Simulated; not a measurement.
# Rh3Cr3As3, r2SCAN: a self-consistent calculation at fixed positions

Program: an electronic-structure code (development build), plane waves with its own PAW datasets. The cell is disordered. It was generated, and needn't be a real material.

## Input

Lengths are in Å, energies in eV and positions fractional. Keys for the starting density, mixing and convergence are left out.

```yaml
crystal:
  lattice:
    - [5.573163, -0.380378, -0.456025]
    - [0.159807, 5.183046, 0.114483]
    - [-1.619329, 0.62369, 5.137176]
  atoms:
    - { symbol: Rh, position: [0.542271, 0.832438, 0.434632] }
    - { symbol: Rh, position: [0.968578, 0.984648, 0.210837] }
    - { symbol: Rh, position: [0.480059, 0.340341, 0.364834] }
    - { symbol: Cr, position: [0.543074, 0.71089, 0.975716] }
    - { symbol: Cr, position: [0.011742, 0.47584, 0.305129] }
    - { symbol: Cr, position: [0.040793, 0.657833, 0.746155] }
    - { symbol: As, position: [0.734095, 0.345838, 0.857308] }
    - { symbol: As, position: [0.338262, 0.136641, 0.940097] }
    - { symbol: As, position: [0.91662, 0.127584, 0.613527] }
kpoints:
  mp_grid: { grid: [4, 4, 4], shift: [0.0, 0.0, 0.5] }
magnetization:
  spin_polarized: false
scf:
  occupations: { method: fermi_dirac }
  lower_state_search: "off"
hamiltonian:
  pseudopotentials: { kind: paw }
  xc: r2scan
basis:
  ecutwfc: 500
```

## Result

- Free energy: -43981.4938 eV per cell, -4886.8326 eV per atom (its zero depends on the PAW datasets)
- Energy extrapolated to zero smearing: -43981.3058 eV per cell
- Valence electrons: 138
- k-points at the start of the run: 32
- Spin: not polarised

Electrons near each atom are the smooth valence density's integral over a sphere (radii in Å: Rh 1.40, Cr 1.40, As 1.40). The spheres may overlap, only waves up to 11 Å⁻¹ are summed, and the values aren't ionic charges.

| Atom | Electrons |
|---|---|
| Rh 1 | 16.23 |
| Rh 2 | 16.27 |
| Rh 3 | 16.40 |
| Cr 4 | 13.30 |
| Cr 5 | 13.34 |
| Cr 6 | 13.22 |
| As 7 | 14.57 |
| As 8 | 14.25 |
| As 9 | 14.65 |

Long-wave Fourier components of the smooth valence density, as its integral over the cell times exp(-iG·r), in electrons:

| h k l | d, Å | Re | Im |
|---|---|---|---|
| 1 0 0 | 5.180 | 1.01 | 12.4 |
| 0 1 0 | 5.145 | 2.38 | -7.77 |
| 0 0 1 | 4.975 | -1.47 | -4.85 |
| 1 0 -1 | 4.556 | -0.24 | -9.55 |
| 0 1 1 | 3.814 | 1.27 | -2.90 |
| 1 1 0 | 3.669 | 3.88 | -5.65 |
| 1 -1 0 | 3.632 | 1.72 | 1.00 |
| 1 -1 -1 | 3.598 | -4.15 | -1.01 |
| 0 1 -1 | 3.378 | -1.56 | 2.83 |
| 1 1 -1 | 3.251 | -7.18 | -15.9 |
| 1 0 1 | 3.054 | -9.79 | -0.09 |
| 2 0 -1 | 2.768 | -21.4 | 25.3 |
| 1 1 1 | 2.724 | 3.23 | -4.84 |
| 1 0 -2 | 2.674 | -39.2 | 28.3 |

This state isn't known to be the ground state.
